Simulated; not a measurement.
# Mg2TlLi, HSE06: a self-consistent calculation at fixed positions

Program: an electronic-structure code (development build), plane waves with its own PAW datasets. The cell is strained, with displaced atoms. It was generated, and needn't be a real material.

## Input

Lengths are in Å, energies in eV and positions fractional. Keys for the starting density, mixing and convergence are left out.

```yaml
crystal:
  lattice:
    - [0.074941, 3.351092, 3.35813]
    - [3.38916, -0.011737, 3.444808]
    - [3.399347, 3.447956, -0.021924]
  atoms:
    - { symbol: Mg, position: [0.248779, 0.291875, 0.268378] }
    - { symbol: Mg, position: [0.752039, 0.764469, 0.771007] }
    - { symbol: Tl, position: [0.040667, 0.936886, 0.98313] }
    - { symbol: Li, position: [0.530822, 0.492813, 0.462422] }
kpoints:
  mp_grid: { grid: [3, 3, 3], shift: [0, 0, 0] }
magnetization:
  spin_polarized: false
scf:
  occupations: { method: fermi_dirac }
hamiltonian:
  pseudopotentials: { kind: paw }
  xc: hse06
basis:
  ecutwfc: 420
```

## Result

The hybrid ran on the mesh above. Its free energy and density were then corrected to a 5×5×5 mesh, by adding the change that a PBE run showed between the two meshes.

- Free energy: -15500.5096 eV per cell, -3875.1274 eV per atom (its zero depends on the PAW datasets)
- Valence electrons: 36
- k-points at the start of the run: 14
- Spin: not polarised

Electrons near each atom are the smooth valence density's integral over a sphere (radii in Å: Mg 1.40, Tl 1.40, Li 1.40). The spheres may overlap, only waves up to 11 Å⁻¹ are summed, and the values aren't ionic charges.

| Atom | Electrons |
|---|---|
| Mg 1 | 9.00 |
| Mg 2 | 8.98 |
| Tl 3 | 11.58 |
| Li 4 | 2.66 |

Long-wave Fourier components of the smooth valence density, as its integral over the cell times exp(-iG·r), in electrons:

| h k l | d, Å | Re | Im |
|---|---|---|---|
| 0 0 1 | 3.964 | 6.98 | 0.42 |
| 0 1 0 | 3.948 | 4.76 | 3.61 |
| 1 1 1 | 3.932 | 7.57 | 1.66 |
| 1 0 0 | 3.817 | 6.52 | -1.79 |
| 1 1 0 | 3.411 | -4.88 | 3.49 |
| 1 0 1 | 3.403 | -5.04 | 0.80 |
| 0 1 1 | 3.356 | -5.46 | 8.70 |
| 0 1 -1 | 2.449 | 19.4 | 0.50 |
| 1 1 2 | 2.421 | 17.9 | -2.98 |
| 1 2 1 | 2.416 | 16.8 | -2.54 |
| 2 1 1 | 2.371 | 18.6 | -4.01 |
| 1 0 -1 | 2.369 | 18.6 | -0.91 |
| 1 -1 0 | 2.359 | 17.8 | -1.20 |
| 1 0 2 | 2.079 | 2.19 | -0.52 |

This state isn't known to be the ground state.
